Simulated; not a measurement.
# Sn4Pd4, PBEsol: a self-consistent calculation at fixed positions

Program: an electronic-structure code (development build), plane waves with its own PAW datasets. The cell is strained, with displaced atoms. It was generated, and needn't be a real material.

## Input

Lengths are in Å, energies in eV and positions fractional. Keys for the starting density, mixing and convergence are left out.

```yaml
crystal:
  lattice:
    - [5.950027, 0.13288, 0.054579]
    - [0.081286, 3.746604, 0.031453]
    - [0.052936, 0.049868, 6.156144]
  atoms:
    - { symbol: Sn, position: [0.583892, 0.244142, 0.180296] }
    - { symbol: Sn, position: [0.914765, 0.234356, 0.684932] }
    - { symbol: Sn, position: [0.089478, 0.753345, 0.316499] }
    - { symbol: Sn, position: [0.417592, 0.733353, 0.832207] }
    - { symbol: Pd, position: [0.186758, 0.250551, 0.013726] }
    - { symbol: Pd, position: [0.321692, 0.241419, 0.509886] }
    - { symbol: Pd, position: [0.675356, 0.751029, 0.496296] }
    - { symbol: Pd, position: [0.821661, 0.752105, 0.990369] }
kpoints:
  mp_grid: { grid: [3, 5, 3], shift: [0.5, 0.0, 0.0] }
magnetization:
  spin_polarized: false
scf:
  occupations: { method: fermi_dirac, width: 0.0158 }
  lower_state_search: "off"
hamiltonian:
  pseudopotentials: { kind: paw }
  xc: pbesol
basis:
  ecutwfc: 420
```

## Result

- Free energy: -51429.2370 eV per cell, -6428.6546 eV per atom (its zero depends on the PAW datasets)
- Energy extrapolated to zero smearing: -51429.2366 eV per cell
- Valence electrons: 128
- k-points at the start of the run: 23
- Spin: not polarised

Electrons near each atom are the smooth valence density's integral over a sphere (radii in Å: Sn 1.40, Pd 1.40). The spheres may overlap, only waves up to 11 Å⁻¹ are summed, and the values aren't ionic charges.

| Atom | Electrons |
|---|---|
| Sn 1 | 12.56 |
| Sn 2 | 12.50 |
| Sn 3 | 12.51 |
| Sn 4 | 12.56 |
| Pd 5 | 17.67 |
| Pd 6 | 17.61 |
| Pd 7 | 17.59 |
| Pd 8 | 17.64 |

Long-wave Fourier components of the smooth valence density, as its integral over the cell times exp(-iG·r), in electrons:

| h k l | d, Å | Re | Im |
|---|---|---|---|
| 0 0 1 | 6.155 | 1.31 | -0.18 |
| 1 0 0 | 5.945 | -1.37 | -0.65 |
| 1 0 1 | 4.313 | 7.62 | -0.26 |
| 1 0 -1 | 4.240 | 10.7 | -0.48 |
| 0 1 0 | 3.744 | 1.45 | 0.01 |
| 1 1 0 | 3.232 | -25.8 | 0.91 |
| 0 1 1 | 3.221 | -1.60 | 0.07 |
| 0 1 -1 | 3.176 | -1.04 | 0.87 |
| 1 -1 0 | 3.107 | 27.3 | 0.31 |
| 0 0 2 | 3.077 | 26.3 | -0.67 |
| 2 0 0 | 2.973 | -13.9 | 0.28 |
| 1 1 1 | 2.889 | 22.9 | 1.89 |
| 1 1 -1 | 2.835 | -22.0 | 0.23 |
| 1 -1 -1 | 2.778 | 23.3 | -1.22 |

This state isn't known to be the ground state.
